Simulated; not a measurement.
# Gd3Pd3Cd3, r2SCAN: a self-consistent calculation at fixed positions

Program: an electronic-structure code (development build), plane waves with its own PAW datasets. The cell is a slab in vacuum. It was generated, and needn't be a real material.

## Input

Lengths are in Å, energies in eV and positions fractional. Keys for the starting density, mixing and convergence are left out.

```yaml
crystal:
  lattice:
    - [7.53358, 0.0, 0.0]
    - [3.810516, -6.551215, 0.0]
    - [0.0, 0.0, 19.00761477]
  atoms:
    - { symbol: Gd, position: [0.385941, 0.603241, 0.5528108] }
    - { symbol: Gd, position: [0.002969, 0.400919, 0.54589405] }
    - { symbol: Gd, position: [0.575195, 0.015233, 0.54967053] }
    - { symbol: Pd, position: [0.009341, 0.000479, 0.54574954] }
    - { symbol: Pd, position: [0.669608, 0.666176, 0.45818889] }
    - { symbol: Pd, position: [0.336196, 0.333659, 0.45504861] }
    - { symbol: Cd, position: [0.742494, 0.25442, 0.4471892] }
    - { symbol: Cd, position: [0.998718, 0.738362, 0.45944633] }
    - { symbol: Cd, position: [0.258639, 0.989275, 0.45501041] }
kpoints:
  mp_grid: { grid: [3, 3, 1], shift: [0.5, 0.0, 0.0] }
magnetization:
  spin_polarized: false
scf:
  occupations: { method: gaussian, width: 0.0269 }
hamiltonian:
  pseudopotentials: { kind: paw }
  xc: r2scan
efield:
  axis: 3
  dipole_correction: true
basis:
  ecutwfc: 500
```

## Result

- Free energy: -73776.0633 eV per cell, -8197.3404 eV per atom (its zero depends on the PAW datasets)
- Energy extrapolated to zero smearing: -73776.0633 eV per cell
- Valence electrons: 168
- k-points at the start of the run: 5
- Spin: not polarised

Electrons near each atom are the smooth valence density's integral over a sphere (radii in Å: Gd 1.40, Pd 1.40, Cd 1.40). The spheres may overlap, only waves up to 11 Å⁻¹ are summed, and the values aren't ionic charges.

| Atom | Electrons |
|---|---|
| Gd 1 | 15.86 |
| Gd 2 | 15.89 |
| Gd 3 | 15.86 |
| Pd 4 | 17.38 |
| Pd 5 | 17.29 |
| Pd 6 | 17.30 |
| Cd 7 | 18.74 |
| Cd 8 | 18.83 |
| Cd 9 | 18.84 |

Long-wave Fourier components of the smooth valence density, as its integral over the cell times exp(-iG·r), in electrons:

| h k l | d, Å | Re | Im |
|---|---|---|---|
| 0 0 1 | 19.008 | -159 | -5.35 |
| 0 0 2 | 9.504 | 133 | 10.6 |
| 0 1 0 | 6.551 | 6.76 | -0.05 |
| 1 1 0 | 6.550 | 6.62 | 0.16 |
| 1 0 0 | 6.512 | 6.34 | -3.98 |
| 0 0 3 | 6.336 | -95.7 | -15.3 |
| 0 1 1 | 6.194 | -7.64 | 1.47 |
| 0 1 -1 | 6.194 | -5.16 | -2.13 |
| 1 1 1 | 6.192 | -6.00 | 0.83 |
| 1 1 -1 | 6.192 | -5.69 | -1.10 |
| 1 0 1 | 6.161 | -4.17 | 5.40 |
| 1 0 -1 | 6.161 | -8.55 | 2.32 |
| 0 1 2 | 5.394 | 7.42 | -1.96 |
| 0 1 -2 | 5.394 | 3.42 | 4.68 |

This state isn't known to be the ground state.
